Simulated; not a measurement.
# Br8Pa2, Hartree-Fock: a self-consistent calculation at fixed positions

Program: an electronic-structure code (development build), plane waves with its own PAW datasets. The cell is a known structure type with other elements put in, at an estimated volume. It was generated, and needn't be a real material.

## Input

Lengths are in Å, energies in eV and positions fractional. Keys for the starting density, mixing and convergence are left out.

```yaml
crystal:
  lattice:
    - [-4.416553, 4.416553, 3.944161]
    - [4.416553, -4.416553, 3.944161]
    - [4.416553, 4.416553, -3.944161]
  atoms:
    - { symbol: Br, position: [0.352, 0.795, 0.557] }
    - { symbol: Br, position: [0.795, 0.738, 0.443] }
    - { symbol: Br, position: [0.738, 0.795, 0.943] }
    - { symbol: Br, position: [0.795, 0.352, 0.057] }
    - { symbol: Br, position: [0.648, 0.205, 0.443] }
    - { symbol: Br, position: [0.205, 0.648, 0.943] }
    - { symbol: Br, position: [0.262, 0.205, 0.057] }
    - { symbol: Br, position: [0.205, 0.262, 0.557] }
    - { symbol: Pa, position: [0.125, 0.875, 0.25] }
    - { symbol: Pa, position: [0.875, 0.125, 0.75] }
kpoints:
  mp_grid: { grid: [2, 2, 2], shift: [0, 0, 0] }
magnetization:
  spin_polarized: false
scf:
  occupations: { method: fermi_dirac, width: 0.0822 }
hamiltonian:
  pseudopotentials: { kind: paw }
  xc: hf
basis:
  ecutwfc: 420
```

## Result

The hybrid ran on the mesh above. Its free energy and density were then corrected to a 3×3×3 mesh, by adding the change that a PBE run showed between the two meshes.

- Free energy: -48932.0513 eV per cell, -4893.2051 eV per atom (its zero depends on the PAW datasets)
- Valence electrons: 82
- k-points at the start of the run: 4
- Spin: not polarised

Electrons near each atom are the smooth valence density's integral over a sphere (radii in Å: Br 1.40, Pa 1.40). The spheres may overlap, only waves up to 11 Å⁻¹ are summed, and the values aren't ionic charges.

| Atom | Electrons |
|---|---|
| Br 1 | 6.24 |
| Br 2 | 6.24 |
| Br 3 | 6.24 |
| Br 4 | 6.24 |
| Br 5 | 6.24 |
| Br 6 | 6.24 |
| Br 7 | 6.24 |
| Br 8 | 6.24 |
| Pa 9 | 9.29 |
| Pa 10 | 9.29 |

Long-wave Fourier components of the smooth valence density, as its integral over the cell times exp(-iG·r), in electrons:

| h k l | d, Å | Re | Im |
|---|---|---|---|
| 0 1 0 | 5.884 | 11.7 | 0.00 |
| 0 1 -1 | 5.884 | -11.7 | 0.00 |
| 1 0 0 | 5.884 | 11.7 | 0.00 |
| 1 0 -1 | 5.884 | 11.7 | 0.00 |
| 1 -1 -1 | 4.417 | 19.1 | 0.00 |
| 1 -1 1 | 4.417 | -19.1 | 0.00 |
| 0 2 -1 | 3.335 | -5.51 | 0.00 |
| 1 1 0 | 3.335 | 5.51 | 0.00 |
| 1 1 -2 | 3.335 | -5.51 | 0.00 |
| 2 0 -1 | 3.335 | 5.51 | 0.00 |
| 2 -2 0 | 3.123 | 9.21 | 0.00 |
| 0 0 2 | 3.123 | 9.21 | 0.00 |
| 0 2 0 | 2.942 | -16.4 | 0.00 |
| 0 2 -2 | 2.942 | -16.4 | 0.00 |

This state isn't known to be the ground state.
